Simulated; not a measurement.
# Pb2Ti2O6, r2SCAN: a self-consistent calculation at fixed positions

Program: an electronic-structure code (development build), plane waves with its own PAW datasets. The cell matches entry 2107528 of the Crystallography Open Database, at 1.048 times its volume per atom.

## Input

Lengths are in Å, energies in eV and positions fractional. Keys for the starting density, mixing and convergence are left out.

```yaml
crystal:
  lattice:
    - [4.01306753, 4.01306753, 0.0]
    - [4.01306753, -4.01306753, 0.0]
    - [0.0, 0.0, 4.07991305]
  atoms:
    - { symbol: Pb, position: [0.0, 0.0, 0.0] }
    - { symbol: Pb, position: [0.5, 0.5, 0.0] }
    - { symbol: Ti, position: [0.0, 0.5, 0.523] }
    - { symbol: Ti, position: [0.5, 0.0, 0.523] }
    - { symbol: O, position: [0.0, 0.5, 0.061] }
    - { symbol: O, position: [0.5, 0.0, 0.061] }
    - { symbol: O, position: [0.25, 0.25, 0.563] }
    - { symbol: O, position: [0.75, 0.75, 0.563] }
    - { symbol: O, position: [0.25, 0.75, 0.563] }
    - { symbol: O, position: [0.75, 0.25, 0.563] }
kpoints:
  mp_grid: { grid: [3, 3, 5], shift: [0.0, 0.0, 0.5] }
magnetization:
  spin_polarized: true
scf:
  occupations: { method: gaussian, width: 0.0365 }
hamiltonian:
  pseudopotentials: { kind: paw }
  xc: r2scan
basis:
  ecutwfc: 500
```

## Result

- Free energy: -32271.3525 eV per cell, -3227.1352 eV per atom (its zero depends on the PAW datasets)
- Energy extrapolated to zero smearing: -32271.3525 eV per cell
- Valence electrons: 88
- k-points at the start of the run: 9
- Spin: collinear, with every site's spin moment under 0.01 μB

Electrons near each atom are the smooth valence density's integral over a sphere (radii in Å: Pb 1.40, Ti 1.40, O 0.95). The spheres may overlap, only waves up to 11 Å⁻¹ are summed, and the values aren't ionic charges.

| Atom | Electrons |
|---|---|
| Pb 1 | 11.74 |
| Pb 2 | 11.74 |
| Ti 3 | 11.54 |
| Ti 4 | 11.54 |
| O 5 | 5.69 |
| O 6 | 5.69 |
| O 7 | 5.69 |
| O 8 | 5.69 |
| O 9 | 5.69 |
| O 10 | 5.69 |

Long-wave Fourier components of the smooth valence density, as its integral over the cell times exp(-iG·r), in electrons:

| h k l | d, Å | Re | Im |
|---|---|---|---|
| 0 0 1 | 4.080 | -7.68 | 6.54 |
| 1 1 0 | 4.013 | -8.68 | 0.00 |
| 1 -1 0 | 4.013 | -8.68 | 0.00 |
| 1 1 1 | 2.861 | 19.6 | 1.32 |
| 1 1 -1 | 2.861 | 19.6 | -1.32 |
| 1 -1 1 | 2.861 | 19.6 | 1.32 |
| 1 -1 -1 | 2.861 | 19.6 | -1.32 |
| 0 2 0 | 2.838 | 18.9 | 0.00 |
| 2 0 0 | 2.838 | 18.9 | 0.00 |
| 0 2 1 | 2.330 | 20.1 | -6.85 |
| 0 2 -1 | 2.330 | 20.1 | 6.85 |
| 2 0 1 | 2.330 | 20.1 | -6.85 |
| 2 0 -1 | 2.330 | 20.1 | 6.85 |
| 0 0 2 | 2.040 | 31.5 | -16.1 |

This state isn't known to be the ground state.
